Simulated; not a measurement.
# CoBr2, a composed functional: a self-consistent calculation at fixed positions

Program: an electronic-structure code (development build), plane waves with its own PAW datasets. The cell is a known structure type with other elements put in, then strained and with its atoms displaced. It was generated, and needn't be a real material.

## Input

Lengths are in Å, energies in eV and positions fractional. Keys for the starting density, mixing and convergence are left out.

```yaml
crystal:
  lattice:
    - [1.779356, 3.171211, -0.041747]
    - [-1.946605, 3.267773, 0.082876]
    - [-2.095162, 1.16037, 6.100725]
  atoms:
    - { symbol: Co, position: [0.018435, 0.043206, 0.964503] }
    - { symbol: Br, position: [0.222184, 0.507523, 0.725154] }
    - { symbol: Br, position: [0.687085, 0.561556, 0.249189] }
kpoints:
  mp_grid: { grid: [4, 4, 2], shift: [0, 0, 0] }
magnetization:
  spin_polarized: false
scf:
  occupations: { method: cold, width: 0.1214 }
hamiltonian:
  pseudopotentials: { kind: paw }
  xc:
    exchange: pbe
    correlation: pbe
    exx: [{ coeff: 0.299, omega: 0.921 }, { coeff: 0.105 }]
basis:
  ecutwfc: 420
```

## Result

The hybrid ran on the mesh above. Its free energy and density were then corrected to a 6×6×3 mesh, by adding the change that a PBE run showed between the two meshes.

- Free energy: -10694.1913 eV per cell, -3564.7304 eV per atom (its zero depends on the PAW datasets)
- Valence electrons: 31
- k-points at the start of the run: 20
- Spin: not polarised

Electrons near each atom are the smooth valence density's integral over a sphere (radii in Å: Co 1.39, Br 1.40). The spheres may overlap, only waves up to 11 Å⁻¹ are summed, and the values aren't ionic charges.

| Atom | Electrons |
|---|---|
| Co 1 | 16.18 |
| Br 2 | 6.11 |
| Br 3 | 6.04 |

Long-wave Fourier components of the smooth valence density, as the integral over the cell of the density times exp(-iG·r), in electrons:

| h k l | d, Å | Re | Im |
|---|---|---|---|
| 0 0 1 | 6.021 | 14.3 | 3.31 |
| 0 1 1 | 3.276 | 14.6 | -0.85 |
| 1 1 0 | 3.161 | 11.5 | -4.89 |
| 1 0 0 | 3.075 | 11.9 | -1.67 |
| 1 1 1 | 3.040 | 6.73 | -2.98 |
| 0 1 0 | 3.030 | 6.59 | -2.17 |
| 1 0 -1 | 3.022 | 6.30 | -5.39 |
| 0 0 2 | 3.011 | 5.72 | 4.54 |
| 0 1 2 | 2.745 | 16.1 | 1.84 |
| 1 1 -1 | 2.607 | 13.7 | -6.79 |
| 1 0 1 | 2.522 | 14.9 | 2.56 |
| 1 0 -2 | 2.437 | 10.2 | -5.86 |
| 1 1 2 | 2.414 | 11.7 | 0.78 |
| 0 1 -1 | 2.359 | 9.26 | -5.10 |

This state isn't known to be the ground state. Spin polarisation was switched off, and a magnetic state may lie much lower.
